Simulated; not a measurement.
# S4Ga2Zn2, r2SCAN: a self-consistent calculation at fixed positions

Program: an electronic-structure code (development build), plane waves with its own PAW datasets. The cell is a known structure type with other elements put in, at an estimated volume. It was generated, and needn't be a real material.

## Input

Lengths are in Å, energies in eV and positions fractional. Keys for the starting density, mixing and convergence are left out.

```yaml
crystal:
  lattice:
    - [3.906889, 3.898619, 0.0]
    - [3.906889, -3.898619, 0.0]
    - [3.761296, 0.0, -4.742178]
  atoms:
    - { symbol: S, position: [0.998, 0.68, 0.773] }
    - { symbol: S, position: [0.68, 0.998, 0.273] }
    - { symbol: Ga, position: [0.6173, 0.3747, 0.989] }
    - { symbol: Ga, position: [0.3747, 0.6173, 0.489] }
    - { symbol: S, position: [0.511, 0.275, 0.713] }
    - { symbol: S, position: [0.275, 0.511, 0.213] }
    - { symbol: Zn, position: [0.0947, 0.9053, 0.0] }
    - { symbol: Zn, position: [0.9053, 0.0947, 0.5] }
kpoints:
  mp_grid: { grid: [4, 4, 4], shift: [0.5, 0.5, 0.0] }
magnetization:
  spin_polarized: false
scf:
  occupations: { method: cold, width: 0.1819 }
  lower_state_search: "off"
hamiltonian:
  pseudopotentials: { kind: paw }
  xc: r2scan
basis:
  ecutwfc: 500
```

## Result

- Free energy: -17857.1221 eV per cell, -2232.1403 eV per atom (its zero depends on the PAW datasets)
- Energy extrapolated to zero smearing: -17857.1175 eV per cell
- Valence electrons: 74
- k-points at the start of the run: 22
- Spin: not polarised

Electrons near each atom are the smooth valence density's integral over a sphere (radii in Å: S 1.32, Ga 1.40, Zn 1.40). The spheres may overlap, only waves up to 11 Å⁻¹ are summed, and the values aren't ionic charges.

| Atom | Electrons |
|---|---|
| S 1 | 5.64 |
| S 2 | 5.64 |
| Ga 3 | 12.79 |
| Ga 4 | 12.79 |
| S 5 | 5.58 |
| S 6 | 5.58 |
| Zn 7 | 11.31 |
| Zn 8 | 11.31 |

Long-wave Fourier components of the smooth valence density, as its integral over the cell times exp(-iG·r), in electrons:

| h k l | d, Å | Re | Im |
|---|---|---|---|
| 1 0 0 | 4.815 | -1.46 | -0.43 |
| 0 1 0 | 4.815 | -1.46 | -0.43 |
| 1 0 1 | 4.725 | -0.34 | 4.54 |
| 0 1 1 | 4.725 | 0.34 | -4.54 |
| 1 -1 0 | 3.899 | 5.61 | 0.00 |
| 1 1 0 | 3.061 | 34.1 | 11.2 |
| 1 -1 1 | 3.012 | 11.2 | -33.2 |
| 1 -1 -1 | 3.012 | -11.2 | -33.2 |
| 1 1 2 | 2.970 | 36.5 | -6.81 |
| 1 0 -1 | 2.769 | 1.76 | 0.66 |
| 0 1 -1 | 2.769 | -1.76 | -0.66 |
| 2 0 1 | 2.759 | 0.77 | -23.7 |
| 0 2 1 | 2.759 | -0.77 | 23.7 |
| 1 0 2 | 2.718 | 0.59 | -0.66 |

This state isn't known to be the ground state.
